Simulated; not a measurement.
# PdC6N6K2, r2SCAN: a self-consistent calculation at fixed positions

Program: an electronic-structure code (development build), plane waves with its own PAW datasets. The cell is a known structure type with other elements put in, at an estimated volume. It was generated, and needn't be a real material.

## Input

Lengths are in Å, energies in eV and positions fractional. Keys for the starting density, mixing and convergence are left out.

```yaml
crystal:
  lattice:
    - [3.68921908, 6.38991156, 0.0]
    - [-3.68921908, 6.38991156, 0.0]
    - [0.0, 0.0, 6.64835829]
  atoms:
    - { symbol: Pd, position: [0.0, 0.0, 0.0] }
    - { symbol: C, position: [0.2222, 0.0, 0.1748] }
    - { symbol: C, position: [0.7778, 0.2222, 0.1748] }
    - { symbol: C, position: [0.0, 0.7778, 0.1748] }
    - { symbol: C, position: [0.7778, 0.0, 0.8252] }
    - { symbol: C, position: [0.0, 0.2222, 0.8252] }
    - { symbol: C, position: [0.2222, 0.7778, 0.8252] }
    - { symbol: "N", position: [0.346, 0.0, 0.2753] }
    - { symbol: "N", position: [0.654, 0.346, 0.2753] }
    - { symbol: "N", position: [0.0, 0.654, 0.2753] }
    - { symbol: "N", position: [0.654, 0.0, 0.7247] }
    - { symbol: "N", position: [0.0, 0.346, 0.7247] }
    - { symbol: "N", position: [0.346, 0.654, 0.7247] }
    - { symbol: K, position: [0.33333, 0.33334, 0.5] }
    - { symbol: K, position: [0.66667, 0.66666, 0.5] }
kpoints:
  mp_grid: { grid: [3, 3, 3], shift: [0.0, 0.0, 0.0] }
magnetization:
  spin_polarized: false
scf:
  occupations: { method: gaussian, width: 0.0582 }
  lower_state_search: "off"
hamiltonian:
  pseudopotentials: { kind: paw }
  xc: r2scan
basis:
  ecutwfc: 500
```

## Result

- Free energy: -13887.6661 eV per cell, -925.8444 eV per atom (its zero depends on the PAW datasets)
- Energy extrapolated to zero smearing: -13887.6661 eV per cell
- Valence electrons: 90
- k-points at the start of the run: 7
- Spin: not polarised

Electrons near each atom are the smooth valence density's integral over a sphere (radii in Å: Pd 1.40, C 1.06, N 1.02, K 1.40). The spheres may overlap, only waves up to 11 Å⁻¹ are summed, and the values aren't ionic charges.

| Atom | Electrons |
|---|---|
| Pd 1 | 18.19 |
| C 2 | 4.75 |
| C 3 | 4.75 |
| C 4 | 4.75 |
| C 5 | 4.75 |
| C 6 | 4.75 |
| C 7 | 4.75 |
| N 8 | 5.38 |
| N 9 | 5.38 |
| N 10 | 5.38 |
| N 11 | 5.38 |
| N 12 | 5.38 |
| N 13 | 5.38 |
| K 14 | 7.82 |
| K 15 | 7.82 |

Long-wave Fourier components of the smooth valence density, as its integral over the cell times exp(-iG·r), in electrons:

| h k l | d, Å | Re | Im |
|---|---|---|---|
| 0 0 1 | 6.648 | 5.88 | 0.00 |
| 0 1 0 | 6.390 | 16.5 | 0.00 |
| 1 0 0 | 6.390 | 16.5 | 0.00 |
| 1 1 0 | 6.390 | 16.5 | 0.00 |
| 0 1 1 | 4.607 | 25.2 | 0.00 |
| 0 1 -1 | 4.607 | 25.2 | 0.00 |
| 1 0 1 | 4.607 | 25.2 | 0.00 |
| 1 0 -1 | 4.607 | 25.2 | 0.00 |
| 1 1 1 | 4.607 | 25.2 | 0.00 |
| 1 1 -1 | 4.607 | 25.2 | 0.00 |
| 1 2 0 | 3.689 | 10.2 | 0.00 |
| 1 -1 0 | 3.689 | 10.2 | 0.00 |
| 2 1 0 | 3.689 | 10.2 | 0.00 |
| 0 0 2 | 3.324 | -6.07 | 0.00 |

This state isn't known to be the ground state.
